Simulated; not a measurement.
# Sb2Pt2Zn2, a composed functional: a self-consistent calculation at fixed positions

Program: an electronic-structure code (development build), plane waves with its own PAW datasets. The cell is a known structure type with other elements put in, then strained and with its atoms displaced. It was generated, and needn't be a real material.

## Input

Lengths are in Å, energies in eV and positions fractional. Keys for the starting density, mixing and convergence are left out.

```yaml
crystal:
  lattice:
    - [4.650234, 0.005008, -0.034778]
    - [-2.32078, 4.086541, 0.045381]
    - [-0.044807, 0.041642, 6.053002]
  atoms:
    - { symbol: Sb, position: [0.319784, 0.65944, 0.74723] }
    - { symbol: Sb, position: [0.661703, 0.329921, 0.248005] }
    - { symbol: Pt, position: [0.342981, 0.685848, 0.260643] }
    - { symbol: Pt, position: [0.675195, 0.348049, 0.755311] }
    - { symbol: Zn, position: [0.977811, 0.989592, 0.99282] }
    - { symbol: Zn, position: [0.998888, 0.991406, 0.495547] }
kpoints:
  mp_grid: { grid: [5, 5, 3], shift: [0.0, 0.0, 0.5] }
magnetization:
  spin_polarized: false
scf:
  occupations: { method: fermi_dirac }
  lower_state_search: "off"
hamiltonian:
  pseudopotentials: { kind: paw }
  xc: { exchange: { rpw86: 0.79, b88: 0.21 }, correlation: pbe }
basis:
  ecutwfc: 420
```

## Result

- Free energy: -44932.0943 eV per cell, -7488.6824 eV per atom (its zero depends on the PAW datasets)
- Energy extrapolated to zero smearing: -44932.0478 eV per cell
- Valence electrons: 90
- k-points at the start of the run: 38
- Spin: not polarised

Electrons near each atom are the smooth valence density's integral over a sphere (radii in Å: Sb 1.40, Pt 1.40, Zn 1.40). The spheres may overlap, only waves up to 11 Å⁻¹ are summed, and the values aren't ionic charges.

| Atom | Electrons |
|---|---|
| Sb 1 | 13.15 |
| Sb 2 | 13.14 |
| Pt 3 | 17.01 |
| Pt 4 | 17.01 |
| Zn 5 | 11.06 |
| Zn 6 | 11.06 |

Long-wave Fourier components of the smooth valence density, as its integral over the cell times exp(-iG·r), in electrons:

| h k l | d, Å | Re | Im |
|---|---|---|---|
| 0 0 1 | 6.052 | -0.60 | 0.21 |
| 0 1 0 | 4.089 | -4.98 | 2.21 |
| 1 0 0 | 4.046 | -4.69 | 1.60 |
| 1 -1 0 | 4.038 | -5.60 | -0.70 |
| 0 1 1 | 3.410 | 4.34 | -3.90 |
| 1 -1 -1 | 3.390 | -3.75 | -0.95 |
| 1 0 -1 | 3.373 | 3.97 | 0.15 |
| 0 1 -1 | 3.367 | -4.08 | 1.43 |
| 1 0 1 | 3.354 | -3.59 | 4.77 |
| 1 -1 1 | 3.329 | 4.20 | 0.56 |
| 0 0 2 | 3.026 | -22.8 | 2.92 |
| 0 1 2 | 2.449 | 30.0 | 0.80 |
| 1 -1 -2 | 2.445 | 31.5 | 0.47 |
| 1 0 -2 | 2.430 | 29.9 | 0.54 |

This state isn't known to be the ground state.
